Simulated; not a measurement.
# Ag3Ge3Au3, a composed functional: a self-consistent calculation at fixed positions

Program: an electronic-structure code (development build), plane waves with its own PAW datasets. The cell is a known structure type with other elements put in, at an estimated volume. It was generated, and needn't be a real material.

## Input

Lengths are in Å, energies in eV and positions fractional. Keys for the starting density, mixing and convergence are left out.

```yaml
crystal:
  lattice:
    - [2.224011, 3.852097, 0.0]
    - [-2.224011, 3.852097, 0.0]
    - [0.0, 0.0, 10.092519]
  atoms:
    - { symbol: Ag, position: [0.3333, 0.3334, 0.1849] }
    - { symbol: Ag, position: [0.3334, 0.3333, 0.8151] }
    - { symbol: Ge, position: [0.3333, 0.3334, 0.5] }
    - { symbol: Au, position: [0.0, 0.0, 0.33333] }
    - { symbol: Au, position: [0.0, 0.0, 0.66667] }
    - { symbol: Au, position: [0.0, 0.0, 0.0] }
    - { symbol: Ag, position: [0.6667, 0.6666, 0.5] }
    - { symbol: Ge, position: [0.6667, 0.6666, 0.14605] }
    - { symbol: Ge, position: [0.6666, 0.6667, 0.85395] }
kpoints:
  mp_grid: { grid: [3, 3, 1], shift: [0, 0, 0] }
magnetization:
  spin_polarized: false
scf:
  occupations: { method: gaussian, width: 0.2821 }
hamiltonian:
  pseudopotentials: { kind: paw }
  xc:
    exchange: pbe
    correlation: pbe
    exx: { coeff: 0.162, omega: 0.325 }
basis:
  ecutwfc: 420
```

## Result

The hybrid ran on the mesh above. Its free energy and density were then corrected to a 5×5×2 mesh, by adding the change that a PBE run showed between the two meshes.

- Free energy: -75115.9588 eV per cell, -8346.2176 eV per atom (its zero depends on the PAW datasets)
- Valence electrons: 156
- k-points at the start of the run: 5
- Spin: not polarised

Electrons near each atom are the smooth valence density's integral over a sphere (radii in Å: Ag 1.40, Ge 1.40, Au 1.40). The spheres may overlap, only waves up to 11 Å⁻¹ are summed, and the values aren't ionic charges.

| Atom | Electrons |
|---|---|
| Ag 1 | 18.16 |
| Ag 2 | 18.16 |
| Ge 3 | 12.80 |
| Au 4 | 17.77 |
| Au 5 | 17.77 |
| Au 6 | 17.69 |
| Ag 7 | 18.17 |
| Ge 8 | 12.78 |
| Ge 9 | 12.78 |

Long-wave Fourier components of the smooth valence density, as its integral over the cell times exp(-iG·r), in electrons:

| h k l | d, Å | Re | Im |
|---|---|---|---|
| 0 0 1 | 10.092 | -0.86 | 0.00 |
| 0 0 2 | 5.046 | -0.28 | 0.00 |
| 0 1 0 | 3.852 | 3.82 | -3.25 |
| 1 0 0 | 3.852 | 3.83 | -3.25 |
| 1 1 0 | 3.852 | 3.85 | 3.25 |
| 0 1 1 | 3.599 | 0.32 | -1.76 |
| 0 1 -1 | 3.599 | 0.32 | -1.78 |
| 1 0 1 | 3.599 | 0.30 | -1.78 |
| 1 0 -1 | 3.599 | 0.30 | -1.76 |
| 1 1 1 | 3.599 | 0.31 | 1.77 |
| 1 1 -1 | 3.599 | 0.31 | 1.77 |
| 0 0 3 | 3.364 | -29.8 | 0.00 |
| 0 1 2 | 3.062 | 0.01 | 13.4 |
| 0 1 -2 | 3.062 | 0.01 | 13.4 |

This state isn't known to be the ground state.
